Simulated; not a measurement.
# Te4Bi2GeLi, PBE: a self-consistent calculation at fixed positions

Program: an electronic-structure code (development build), plane waves with its own PAW datasets. The cell is a crystal's, with a point defect. It was generated, and needn't be a real material.

## Input

Lengths are in Å, energies in eV and positions fractional. Keys for the starting density, mixing and convergence are left out.

```yaml
crystal:
  lattice:
    - [4.421473, 0.001334, 0.004121]
    - [-2.209581, 3.8337, -0.008473]
    - [-2.19777, 1.254849, 13.496604]
  atoms:
    - { symbol: Te, position: [0.291932, 0.699188, 0.863386] }
    - { symbol: Te, position: [0.703712, 0.27812, 0.132817] }
    - { symbol: Bi, position: [0.415668, 0.570826, 0.274301] }
    - { symbol: Bi, position: [0.569437, 0.404771, 0.725545] }
    - { symbol: Ge, position: [0.993525, 0.986346, 0.001838] }
    - { symbol: Te, position: [0.135284, 0.867566, 0.408846] }
    - { symbol: Te, position: [0.870108, 0.134502, 0.59395] }
    - { symbol: Li, position: [0.670098, 0.199647, 0.949583] }
kpoints:
  mp_grid: { grid: [5, 5, 2], shift: [0.0, 0.5, 0.0] }
magnetization:
  spin_polarized: false
scf:
  occupations: { method: fermi_dirac }
  lower_state_search: "off"
hamiltonian:
  pseudopotentials: { kind: paw }
  xc: pbe
basis:
  ecutwfc: 420
```

## Result

- Free energy: -57213.0375 eV per cell, -7151.6297 eV per atom (its zero depends on the PAW datasets)
- Energy extrapolated to zero smearing: -57212.9763 eV per cell
- Valence electrons: 111
- k-points at the start of the run: 26
- Spin: not polarised

Electrons near each atom are the smooth valence density's integral over a sphere (radii in Å: Te 1.40, Bi 1.40, Ge 1.40, Li 1.40). The spheres may overlap, only waves up to 11 Å⁻¹ are summed, and the values aren't ionic charges.

| Atom | Electrons |
|---|---|
| Te 1 | 14.19 |
| Te 2 | 14.11 |
| Bi 3 | 12.69 |
| Bi 4 | 12.73 |
| Ge 5 | 12.67 |
| Te 6 | 14.02 |
| Te 7 | 14.03 |
| Li 8 | 3.51 |

Long-wave Fourier components of the smooth valence density, as its integral over the cell times exp(-iG·r), in electrons:

| h k l | d, Å | Re | Im |
|---|---|---|---|
| 0 0 1 | 13.501 | 6.63 | 1.21 |
| 0 0 2 | 6.750 | -1.88 | 0.95 |
| 0 0 3 | 4.500 | 6.54 | 0.64 |
| 0 1 0 | 3.818 | 4.14 | -2.86 |
| 1 0 0 | 3.814 | 1.50 | 1.17 |
| 1 -1 -1 | 3.811 | 0.57 | 0.80 |
| 0 1 1 | 3.765 | 0.99 | -1.56 |
| 1 -1 0 | 3.765 | -2.47 | 0.02 |
| 1 0 -1 | 3.765 | -1.71 | 3.16 |
| 0 1 -1 | 3.590 | -4.85 | -0.88 |
| 1 0 1 | 3.583 | -6.22 | 2.26 |
| 1 -1 -2 | 3.578 | -3.68 | -0.33 |
| 1 -1 1 | 3.466 | -7.61 | -0.80 |
| 1 0 -2 | 3.464 | -4.81 | 3.45 |

This state isn't known to be the ground state.
